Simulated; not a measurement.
# NH3, a composed functional: a self-consistent calculation at fixed positions

Program: an electronic-structure code (development build), plane waves with its own PAW datasets. The system is an isolated atom, molecule or cluster in a periodic box.

## Input

Lengths are in Å, energies in eV and positions fractional. Keys for the starting density, mixing and convergence are left out.

```yaml
crystal:
  lattice:
    - [10.631879, 0.0, 0.0]
    - [0.0, 10.434823, 0.0]
    - [0.0, 0.0, 9.517043]
  atoms:
    - { symbol: "N", position: [0.505875271, 0.533468351, 0.528900565] }
    - { symbol: H, position: [0.421700965, 0.570335426, 0.471099435] }
    - { symbol: H, position: [0.462450792, 0.429664574, 0.521728261] }
    - { symbol: H, position: [0.578299035, 0.548916063, 0.472066906] }
kpoints:
  mp_grid: { grid: [1, 1, 1], shift: [0, 0, 0] }
magnetization:
  spin_polarized: false
scf:
  occupations: { method: fermi_dirac, width: 0.0414 }
hamiltonian:
  pseudopotentials: { kind: paw }
  xc: { preset: r2scan0, exx: 0.086 }
basis:
  ecutwfc: 500
```

## Result

- Free energy: -432.6447 eV per cell, -108.1612 eV per atom (its zero depends on the PAW datasets)
- Valence electrons: 8
- k-points at the start of the run: 1
- Spin: not polarised

Electrons near each atom are the smooth valence density's integral over a sphere (radii in Å: N 1.02, H 0.66). The spheres may overlap, only waves up to 11 Å⁻¹ are summed, and the values aren't ionic charges.

| Atom | Electrons |
|---|---|
| N 1 | 5.26 |
| H 2 | 0.81 |
| H 3 | 0.72 |
| H 4 | 1.08 |

Long-wave Fourier components of the smooth valence density, as its integral over the cell times exp(-iG·r), in electrons:

| h k l | d, Å | Re | Im |
|---|---|---|---|
| 1 0 0 | 10.632 | -7.53 | 0.00 |
| 0 1 0 | 10.435 | -7.39 | 1.36 |
| 0 0 1 | 9.517 | -7.47 | 0.83 |
| 1 1 0 | 7.447 | 6.91 | -1.29 |
| 1 -1 0 | 7.447 | 7.01 | 1.23 |
| 1 0 1 | 7.091 | 7.01 | -0.82 |
| 1 0 -1 | 7.091 | 7.05 | 0.82 |
| 0 1 1 | 7.032 | 6.81 | -2.04 |
| 0 1 -1 | 7.032 | 7.01 | -0.48 |
| 1 1 1 | 5.865 | -6.34 | 1.94 |
| 1 1 -1 | 5.865 | -6.58 | 0.45 |
| 1 -1 1 | 5.865 | -6.64 | -0.35 |
| 1 -1 -1 | 5.865 | -6.48 | -1.94 |
| 2 0 0 | 5.316 | 6.27 | -0.01 |

This state isn't known to be the ground state.
